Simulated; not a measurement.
# F6KAgRb2, r2SCAN with spin-orbit coupling: a self-consistent calculation at fixed positions

Program: an electronic-structure code (development build), plane waves with its own PAW datasets. The cell is a known structure type with other elements put in, at an estimated volume. It was generated, and needn't be a real material.

## Input

Lengths are in Å, energies in eV and positions fractional. Keys for the starting density, mixing and convergence are left out.

```yaml
crystal:
  lattice:
    - [0.0, 4.584155, 4.584155]
    - [4.584155, 0.0, 4.584155]
    - [4.584155, 4.584155, 0.0]
  atoms:
    - { symbol: F, position: [0.77, 0.23, 0.23] }
    - { symbol: F, position: [0.23, 0.77, 0.23] }
    - { symbol: F, position: [0.23, 0.77, 0.77] }
    - { symbol: F, position: [0.77, 0.23, 0.77] }
    - { symbol: F, position: [0.23, 0.23, 0.77] }
    - { symbol: F, position: [0.77, 0.77, 0.23] }
    - { symbol: K, position: [0.5, 0.5, 0.5] }
    - { symbol: Ag, position: [0.0, 0.0, 0.0] }
    - { symbol: Rb, position: [0.25, 0.25, 0.25] }
    - { symbol: Rb, position: [0.75, 0.75, 0.75] }
kpoints:
  mp_grid: { grid: [4, 4, 4], shift: [0.0, 0.0, 0.0] }
magnetization:
  noncollinear: true
  spin_orbit: true
scf:
  occupations: { method: fermi_dirac }
hamiltonian:
  pseudopotentials: { kind: paw_fr }
  xc: r2scan
basis:
  ecutwfc: 500
```

## Result

- Free energy: -20549.8077 eV per cell, -2054.9808 eV per atom (its zero depends on the PAW datasets)
- Energy extrapolated to zero smearing: -20549.6775 eV per cell
- Valence electrons: 88
- k-points at the start of the run: 8
- Spin: spinor wavefunctions, with every site's spin moment under 0.01 μB

Electrons near each atom are the smooth valence density's integral over a sphere (radii in Å: F 0.96, K 1.40, Ag 1.40, Rb 1.40). The spheres may overlap, only waves up to 11 Å⁻¹ are summed, and the values aren't ionic charges.

| Atom | Electrons |
|---|---|
| F 1 | 6.67 |
| F 2 | 6.67 |
| F 3 | 6.67 |
| F 4 | 6.67 |
| F 5 | 6.67 |
| F 6 | 6.67 |
| K 7 | 7.94 |
| Ag 8 | 18.02 |
| Rb 9 | 7.43 |
| Rb 10 | 7.43 |

Long-wave Fourier components of the smooth valence density, as its integral over the cell times exp(-iG·r), in electrons:

| h k l | d, Å | Re | Im |
|---|---|---|---|
| 0 0 1 | 5.293 | 13.9 | 0.00 |
| 0 1 0 | 5.293 | 13.9 | 0.00 |
| 1 0 0 | 5.293 | 13.9 | 0.00 |
| 1 1 1 | 5.293 | 13.9 | 0.00 |
| 0 1 1 | 4.584 | 23.1 | 0.00 |
| 1 0 1 | 4.584 | 23.1 | 0.00 |
| 1 1 0 | 4.584 | 23.1 | 0.00 |
| 0 1 -1 | 3.241 | 16.8 | 0.00 |
| 1 0 -1 | 3.241 | 16.8 | 0.00 |
| 1 1 2 | 3.241 | 16.8 | 0.00 |
| 1 2 1 | 3.241 | 16.8 | 0.00 |
| 1 -1 0 | 3.241 | 16.8 | 0.00 |
| 2 1 1 | 3.241 | 16.8 | 0.00 |
| 0 1 2 | 2.764 | 5.76 | 0.00 |

A later search on this cell and these settings reached a state 49 meV per atom lower, so the state above isn't the ground state.
